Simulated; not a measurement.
# Te4Th2I4, PBE with spin-orbit coupling: a self-consistent calculation at fixed positions

Program: an electronic-structure code (development build), plane waves with its own PAW datasets. The cell matches entry 1526370 of the Crystallography Open Database, at 0.987 times its volume per atom.

## Input

Lengths are in Å, energies in eV and positions fractional. Keys for the starting density, mixing and convergence are left out.

```yaml
crystal:
  lattice:
    - [7.609245, 0.0, 0.0]
    - [3.804623, -7.137277, 0.0]
    - [2.791056, 0.0, -7.169787]
  atoms:
    - { symbol: Te, position: [0.1343, 0.0, 0.6549] }
    - { symbol: Te, position: [0.8657, 0.0, 0.3451] }
    - { symbol: Th, position: [0.1415, 0.717, 0.0] }
    - { symbol: Th, position: [0.8585, 0.283, 0.0] }
    - { symbol: Te, position: [0.6537, 0.0, 0.125] }
    - { symbol: Te, position: [0.3463, 0.0, 0.875] }
    - { symbol: I, position: [0.4366, 0.5846, 0.2549] }
    - { symbol: I, position: [0.9788, 0.5846, 0.7451] }
    - { symbol: I, position: [0.5634, 0.4154, 0.7451] }
    - { symbol: I, position: [0.0212, 0.4154, 0.2549] }
kpoints:
  mp_grid: { grid: [3, 3, 3], shift: [0.0, 0.0, 0.0] }
magnetization:
  noncollinear: true
  spin_orbit: true
scf:
  occupations: { method: fermi_dirac }
hamiltonian:
  pseudopotentials: { kind: paw_fr }
  xc: pbe
basis:
  ecutwfc: 420
```

## Result

- Free energy: -84618.4400 eV per cell, -8461.8440 eV per atom (its zero depends on the PAW datasets)
- Energy extrapolated to zero smearing: -84618.4345 eV per cell
- Valence electrons: 156
- k-points at the start of the run: 27 (the crystal's symmetry wasn't imposed)
- Spin: spinor wavefunctions, with every site's spin moment under 0.01 μB

Electrons near each atom are the smooth valence density's integral over a sphere (radii in Å: Te 1.40, Th 1.40, I 1.40). The spheres may overlap, only waves up to 11 Å⁻¹ are summed, and the values aren't ionic charges.

| Atom | Electrons |
|---|---|
| Te 1 | 14.14 |
| Te 2 | 14.14 |
| Th 3 | 8.49 |
| Th 4 | 8.49 |
| Te 5 | 14.14 |
| Te 6 | 14.14 |
| I 7 | 15.14 |
| I 8 | 15.14 |
| I 9 | 15.14 |
| I 10 | 15.14 |

Long-wave Fourier components of the smooth valence density, as its integral over the cell times exp(-iG·r), in electrons:

| h k l | d, Å | Re | Im |
|---|---|---|---|
| 0 0 1 | 7.170 | 21.2 | 0.00 |
| 0 1 0 | 7.137 | 0.65 | 0.00 |
| 1 1 0 | 6.351 | 16.0 | 0.00 |
| 1 0 0 | 6.351 | 16.0 | 0.00 |
| 1 1 1 | 5.776 | 7.03 | 0.00 |
| 1 0 1 | 5.776 | 7.03 | 0.00 |
| 0 1 1 | 5.058 | 2.18 | 0.00 |
| 0 1 -1 | 5.058 | 2.18 | 0.00 |
| 1 1 -1 | 4.134 | -25.3 | 0.00 |
| 1 0 -1 | 4.134 | -25.3 | 0.00 |
| 1 2 0 | 3.951 | -12.7 | 0.00 |
| 1 -1 0 | 3.951 | -12.7 | 0.00 |
| 1 2 1 | 3.800 | 33.9 | 0.00 |
| 1 -1 1 | 3.800 | 33.9 | 0.00 |

This state isn't known to be the ground state.
